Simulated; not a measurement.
# NAsCa3, PBE: a self-consistent calculation at fixed positions

Program: an electronic-structure code (development build), plane waves with its own PAW datasets. The cell is a known structure type with other elements put in, then strained and with its atoms displaced. It was generated, and needn't be a real material.

## Input

Lengths are in Å, energies in eV and positions fractional. Keys for the starting density, mixing and convergence are left out.

```yaml
crystal:
  lattice:
    - [4.650088, -0.052958, -0.08802]
    - [-0.052958, 4.575113, 0.092725]
    - [-0.08802, 0.092725, 4.718742]
  atoms:
    - { symbol: "N", position: [0.475987, 0.534659, 0.50844] }
    - { symbol: As, position: [0.977006, 0.998522, 0.984896] }
    - { symbol: Ca, position: [0.97999, 0.525535, 0.509938] }
    - { symbol: Ca, position: [0.531763, 0.988044, 0.541876] }
    - { symbol: Ca, position: [0.528244, 0.474934, 0.016557] }
kpoints:
  mp_grid: { grid: [4, 4, 4], shift: [0.5, 0.0, 0.5] }
magnetization:
  spin_polarized: false
scf:
  occupations: { method: fermi_dirac }
  lower_state_search: "off"
hamiltonian:
  pseudopotentials: { kind: paw }
  xc: pbe
basis:
  ecutwfc: 420
```

## Result

- Free energy: -10695.4692 eV per cell, -2139.0938 eV per atom (its zero depends on the PAW datasets)
- Energy extrapolated to zero smearing: -10695.4691 eV per cell
- Valence electrons: 50
- k-points at the start of the run: 32
- Spin: not polarised

Electrons near each atom are the smooth valence density's integral over a sphere (radii in Å: N 1.02, As 1.40, Ca 1.40). The spheres may overlap, only waves up to 11 Å⁻¹ are summed, and the values aren't ionic charges.

| Atom | Electrons |
|---|---|
| N 1 | 4.88 |
| As 2 | 14.07 |
| Ca 3 | 8.66 |
| Ca 4 | 8.79 |
| Ca 5 | 8.62 |

Long-wave Fourier components of the smooth valence density, as the integral over the cell of the density times exp(-iG·r), in electrons:

| h k l | d, Å | Re | Im |
|---|---|---|---|
| 0 0 1 | 4.713 | 0.72 | 3.13 |
| 1 0 0 | 4.647 | 0.67 | 4.90 |
| 0 1 0 | 4.572 | 0.86 | 1.70 |
| 1 0 -1 | 3.372 | 8.81 | 1.05 |
| 0 1 1 | 3.348 | 8.47 | -0.46 |
| 1 -1 0 | 3.295 | 8.36 | 0.81 |
| 1 0 1 | 3.250 | 7.80 | 1.53 |
| 1 1 0 | 3.224 | 8.37 | 2.21 |
| 0 1 -1 | 3.219 | 8.87 | -5.65 |
| 1 -1 -1 | 2.772 | 21.8 | -0.42 |
| 1 1 1 | 2.664 | 20.6 | -0.38 |
| 1 1 -1 | 2.658 | 21.2 | 1.86 |
| 1 -1 1 | 2.634 | 19.7 | -2.48 |
| 0 0 2 | 2.357 | 23.5 | -2.46 |

This state isn't known to be the ground state.
